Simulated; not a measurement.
# Cd6Lu2, a composed functional: a self-consistent calculation at fixed positions

Program: an electronic-structure code (development build), plane waves with its own PAW datasets. The cell matches entry 1524111 of the Crystallography Open Database, at 1.008 times its volume per atom.

## Input

Lengths are in Å, energies in eV and positions fractional. Keys for the starting density, mixing and convergence are left out.

```yaml
crystal:
  lattice:
    - [3.578937, 5.271663, 0.0]
    - [3.578937, -5.271663, 0.0]
    - [0.0, 0.0, -4.782943]
  atoms:
    - { symbol: Cd, position: [0.3079, 0.1179, 0.75] }
    - { symbol: Cd, position: [0.6921, 0.8821, 0.25] }
    - { symbol: Cd, position: [0.1179, 0.3079, 0.25] }
    - { symbol: Cd, position: [0.8821, 0.6921, 0.75] }
    - { symbol: Lu, position: [0.3679, 0.6321, 0.75] }
    - { symbol: Lu, position: [0.6321, 0.3679, 0.25] }
    - { symbol: Cd, position: [0.8249, 0.1751, 0.75] }
    - { symbol: Cd, position: [0.1751, 0.8249, 0.25] }
kpoints:
  mp_grid: { grid: [2, 2, 3], shift: [0, 0, 0] }
magnetization:
  spin_polarized: false
scf:
  occupations: { method: gaussian, width: 0.2427 }
hamiltonian:
  pseudopotentials: { kind: paw }
  xc:
    exchange: pbe
    correlation: pbe
    exx: { coeff: 0.424, omega: 0.171 }
basis:
  ecutwfc: 420
```

## Result

The hybrid ran on the mesh above. Its free energy and density were then corrected to a 3×3×4 mesh, by adding the change that a PBE run showed between the two meshes.

- Free energy: -79030.8755 eV per cell, -9878.8594 eV per atom (its zero depends on the PAW datasets)
- Valence electrons: 170
- k-points at the start of the run: 6
- Spin: not polarised

Electrons near each atom are the smooth valence density's integral over a sphere (radii in Å: Cd 1.40, Lu 1.40). The spheres may overlap, only waves up to 11 Å⁻¹ are summed, and the values aren't ionic charges.

| Atom | Electrons |
|---|---|
| Cd 1 | 18.83 |
| Cd 2 | 18.83 |
| Cd 3 | 18.83 |
| Cd 4 | 18.83 |
| Lu 5 | 22.72 |
| Lu 6 | 22.72 |
| Cd 7 | 18.81 |
| Cd 8 | 18.81 |

Long-wave Fourier components of the smooth valence density, as its integral over the cell times exp(-iG·r), in electrons:

| h k l | d, Å | Re | Im |
|---|---|---|---|
| 0 1 0 | 5.922 | -0.17 | 0.00 |
| 1 0 0 | 5.922 | -0.17 | 0.00 |
| 1 -1 0 | 5.272 | 1.30 | 0.00 |
| 0 1 1 | 3.721 | -8.83 | 0.00 |
| 0 1 -1 | 3.721 | 8.83 | 0.00 |
| 1 0 1 | 3.721 | 8.83 | 0.00 |
| 1 0 -1 | 3.721 | -8.83 | 0.00 |
| 1 1 0 | 3.579 | 13.9 | 0.00 |
| 1 -1 1 | 3.542 | -5.72 | 0.00 |
| 1 -1 -1 | 3.542 | 5.72 | 0.00 |
| 1 -2 0 | 3.155 | -2.47 | 0.00 |
| 2 -1 0 | 3.155 | -2.47 | 0.00 |
| 0 2 0 | 2.961 | -36.3 | 0.00 |
| 2 0 0 | 2.961 | -36.3 | 0.00 |

This state isn't known to be the ground state.
